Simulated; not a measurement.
# Hg5Ni4P4, PBE: a self-consistent calculation at fixed positions

Program: an electronic-structure code (development build), plane waves with its own PAW datasets. The cell is a known structure type with other elements put in, then strained and with its atoms displaced. It was generated, and needn't be a real material.

## Input

Lengths are in Å, energies in eV and positions fractional. Keys for the starting density, mixing and convergence are left out.

```yaml
crystal:
  lattice:
    - [-0.095309, 0.063692, 3.822417]
    - [5.183369, -5.210363, 1.6872]
    - [5.314592, 5.246278, -1.955752]
  atoms:
    - { symbol: Hg, position: [0.495879, 0.004057, 0.994362] }
    - { symbol: Hg, position: [0.12551, 0.06474, 0.322245] }
    - { symbol: Hg, position: [0.191434, 0.673534, 0.061259] }
    - { symbol: Hg, position: [0.868697, 0.935202, 0.674523] }
    - { symbol: Hg, position: [0.807965, 0.327614, 0.935337] }
    - { symbol: Ni, position: [0.399547, 0.690523, 0.478051] }
    - { symbol: Ni, position: [0.079488, 0.530858, 0.695997] }
    - { symbol: Ni, position: [0.597186, 0.306021, 0.524732] }
    - { symbol: Ni, position: [0.927599, 0.473507, 0.305736] }
    - { symbol: P, position: [0.241905, 0.200218, 0.685027] }
    - { symbol: P, position: [0.439024, 0.317667, 0.202911] }
    - { symbol: P, position: [0.750599, 0.796406, 0.322735] }
    - { symbol: P, position: [0.544082, 0.685788, 0.796059] }
kpoints:
  mp_grid: { grid: [5, 3, 3], shift: [0.0, 0.0, 0.5] }
magnetization:
  spin_polarized: false
scf:
  occupations: { method: fermi_dirac }
  lower_state_search: "off"
hamiltonian:
  pseudopotentials: { kind: paw }
  xc: pbe
basis:
  ecutwfc: 420
```

## Result

- Free energy: -95445.6860 eV per cell, -7341.9758 eV per atom (its zero depends on the PAW datasets)
- Energy extrapolated to zero smearing: -95445.5667 eV per cell
- Valence electrons: 192
- k-points at the start of the run: 23
- Spin: not polarised

Electrons near each atom are the smooth valence density's integral over a sphere (radii in Å: Hg 1.40, Ni 1.38, P 1.39). The spheres may overlap, only waves up to 11 Å⁻¹ are summed, and the values aren't ionic charges.

| Atom | Electrons |
|---|---|
| Hg 1 | 18.64 |
| Hg 2 | 18.62 |
| Hg 3 | 18.63 |
| Hg 4 | 18.64 |
| Hg 5 | 18.64 |
| Ni 6 | 17.64 |
| Ni 7 | 17.63 |
| Ni 8 | 17.58 |
| Ni 9 | 17.62 |
| P 10 | 4.58 |
| P 11 | 4.59 |
| P 12 | 4.58 |
| P 13 | 4.64 |

Long-wave Fourier components of the smooth valence density, as its integral over the cell times exp(-iG·r), in electrons:

| h k l | d, Å | Re | Im |
|---|---|---|---|
| 0 0 1 | 7.456 | -10.7 | 1.29 |
| 0 1 0 | 7.396 | -11.7 | -0.01 |
| 0 1 -1 | 5.258 | 10.6 | -0.95 |
| 0 1 1 | 5.244 | 7.50 | -0.21 |
| 0 0 2 | 3.728 | 15.5 | 1.00 |
| 0 2 0 | 3.698 | 15.9 | -1.88 |
| 1 0 -1 | 3.647 | 15.4 | 0.71 |
| 1 0 0 | 3.628 | 13.4 | -1.07 |
| 1 1 -1 | 3.550 | 13.1 | -1.01 |
| 1 1 0 | 3.530 | 11.4 | 1.36 |
| 0 1 -2 | 3.333 | -13.6 | -0.22 |
| 0 1 2 | 3.325 | 18.2 | 0.28 |
| 0 2 -1 | 3.316 | 17.9 | 0.05 |
| 0 2 1 | 3.309 | -10.4 | -0.39 |

This state isn't known to be the ground state.
